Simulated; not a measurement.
# Ti2Te2, PBE: a self-consistent calculation at fixed positions

Program: an electronic-structure code (development build), plane waves with its own PAW datasets. The cell is a known structure type with other elements put in, at an estimated volume. It was generated, and needn't be a real material.

## Input

Lengths are in Å, energies in eV and positions fractional. Keys for the starting density, mixing and convergence are left out.

```yaml
crystal:
  lattice:
    - [5.93421009, 2.96710504, 2.96710504]
    - [2.96710504, 5.93421009, 2.96710504]
    - [2.96710504, 2.96710504, 5.93421009]
  atoms:
    - { symbol: Ti, position: [0.0, 0.0, 0.0], spin: 2.0 }
    - { symbol: Ti, position: [0.5, 0.5, 0.5], spin: -2.0 }
    - { symbol: Te, position: [0.25, 0.25, 0.25] }
    - { symbol: Te, position: [0.75, 0.75, 0.75] }
kpoints:
  mp_grid: { grid: [5, 5, 5], shift: [0.5, 0.5, 0.5] }
magnetization:
  spin_polarized: true
scf:
  occupations: { method: fermi_dirac }
hamiltonian:
  pseudopotentials: { kind: paw }
  xc: pbe
basis:
  ecutwfc: 420
```

## Result

- Free energy: -18960.6414 eV per cell, -4740.1604 eV per atom (its zero depends on the PAW datasets)
- Energy extrapolated to zero smearing: -18960.5301 eV per cell
- Valence electrons: 56
- k-points at the start of the run: 19
- Spin: collinear
- Total spin moment of the cell: about 0.0 μB

Electrons near each atom are the smooth valence density's integral over a sphere (radii in Å: Ti 1.40, Te 1.40). The spheres may overlap, only waves up to 11 Å⁻¹ are summed, and the values aren't ionic charges. The spin moments are the program's own, from other spheres that don't overlap.

| Atom | Electrons | Spin moment, μB |
|---|---|---|
| Ti 1 | 10.60 | 1.47 |
| Ti 2 | 10.60 | -1.47 |
| Te 3 | 14.21 | 0.00 |
| Te 4 | 14.21 | 0.00 |

Long-wave Fourier components of the smooth valence density, as its integral over the cell times exp(-iG·r), in electrons:

| h k l | d, Å | Re | Im |
|---|---|---|---|
| 1 1 0 | 3.426 | -4.93 | 0.00 |
| 0 1 1 | 3.426 | -4.93 | 0.00 |
| 1 0 1 | 3.426 | -4.93 | 0.00 |
| 2 2 2 | 3.426 | -4.91 | 0.00 |
| 1 2 1 | 2.967 | 33.0 | 0.00 |
| 1 1 2 | 2.967 | 33.0 | 0.00 |
| 2 1 1 | 2.967 | 33.0 | 0.00 |
| 0 1 -1 | 2.098 | 23.1 | 0.00 |
| 1 -1 0 | 2.098 | 23.1 | 0.00 |
| 1 0 -1 | 2.098 | 23.1 | 0.00 |
| 2 3 3 | 2.098 | 23.2 | 0.00 |
| 3 2 3 | 2.098 | 23.2 | 0.00 |
| 3 3 2 | 2.098 | 23.2 | 0.00 |
| 0 0 2 | 1.789 | -1.73 | 0.00 |

This state isn't known to be the ground state.
